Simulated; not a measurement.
# Ta2S4Cr2, PBE with spin-orbit coupling: a self-consistent calculation at fixed positions

Program: an electronic-structure code (development build), plane waves with its own PAW datasets. The cell is a known structure type with other elements put in, at an estimated volume. It was generated, and needn't be a real material.

## Input

Lengths are in Å, energies in eV and positions fractional. Keys for the starting density, mixing and convergence are left out.

```yaml
crystal:
  lattice:
    - [1.54320466, 2.67290755, 0.0]
    - [-1.54320466, 2.67290755, 0.0]
    - [0.0, 0.0, 16.28366822]
  atoms:
    - { symbol: Ta, position: [0.3333, 0.3334, 0.25] }
    - { symbol: Ta, position: [0.6666, 0.6667, 0.75] }
    - { symbol: S, position: [0.0, 0.0, 0.16] }
    - { symbol: S, position: [0.0, 0.0, 0.66] }
    - { symbol: S, position: [0.0, 0.0, 0.34] }
    - { symbol: S, position: [0.0, 0.0, 0.84] }
    - { symbol: Cr, position: [0.0, 0.0, 0.0], spin: 3, spin_axis: [0.5, 0.86603, 0.0] }
    - { symbol: Cr, position: [0.0, 0.0, 0.5], spin: 3, spin_axis: [0.5, 0.86603, 0.0] }
kpoints:
  mp_grid: { grid: [7, 7, 2], shift: [0.0, 0.0, 0.5] }
magnetization:
  noncollinear: true
  spin_orbit: true
scf:
  occupations: { method: cold, width: 0.0528 }
hamiltonian:
  pseudopotentials: { kind: paw_fr }
  xc: pbe
basis:
  ecutwfc: 420
```

## Result

- Free energy: -30274.8593 eV per cell, -3784.3574 eV per atom (its zero depends on the PAW datasets)
- Energy extrapolated to zero smearing: -30274.8584 eV per cell
- Valence electrons: 78
- k-points at the start of the run: 50
- Spin: spinor wavefunctions
- Total spin moment of the cell: about (4.2, 7.3, 0.0) μB

Electrons near each atom are the smooth valence density's integral over a sphere (radii in Å: Ta 1.40, S 1.32, Cr 1.40). The spheres may overlap, only waves up to 11 Å⁻¹ are summed, and the values aren't ionic charges. The spin moments are the program's own, under a smooth weight round each atom that overlaps its neighbours', so an atom can show some of a neighbour's spin and they needn't add up to the total.

| Atom | Electrons | Spin moment (x, y, z), μB |
|---|---|---|
| Ta 1 | 12.17 | -0.02, -0.03, 0.00 |
| Ta 2 | 12.17 | -0.02, -0.03, 0.00 |
| S 3 | 5.86 | -0.01, -0.01, 0.00 |
| S 4 | 5.86 | -0.01, -0.01, 0.00 |
| S 5 | 5.86 | -0.01, -0.01, 0.00 |
| S 6 | 5.86 | -0.01, -0.01, 0.00 |
| Cr 7 | 12.86 | 1.74, 3.01, 0.00 |
| Cr 8 | 12.86 | 1.74, 3.01, 0.00 |

Long-wave Fourier components of the smooth valence density, as its integral over the cell times exp(-iG·r), in electrons:

| h k l | d, Å | Re | Im |
|---|---|---|---|
| 0 0 2 | 8.142 | -6.42 | 0.00 |
| 0 0 4 | 4.071 | 29.7 | 0.00 |
| 0 0 6 | 2.714 | 14.4 | 0.00 |
| 0 1 0 | 2.673 | 20.0 | 0.00 |
| 1 0 0 | 2.673 | 20.0 | 0.00 |
| 1 1 0 | 2.673 | 20.0 | 0.00 |
| 0 1 1 | 2.638 | -9.77 | 0.00 |
| 0 1 -1 | 2.638 | 9.77 | 0.00 |
| 1 0 1 | 2.638 | -9.77 | 0.00 |
| 1 0 -1 | 2.638 | 9.77 | 0.00 |
| 1 1 1 | 2.638 | 9.78 | 0.00 |
| 1 1 -1 | 2.638 | -9.78 | 0.00 |
| 0 1 2 | 2.540 | 18.7 | 0.00 |
| 0 1 -2 | 2.540 | 18.7 | 0.00 |

A later search on this cell and these settings reached a state 1.5 meV per atom lower, so the state above isn't the ground state.
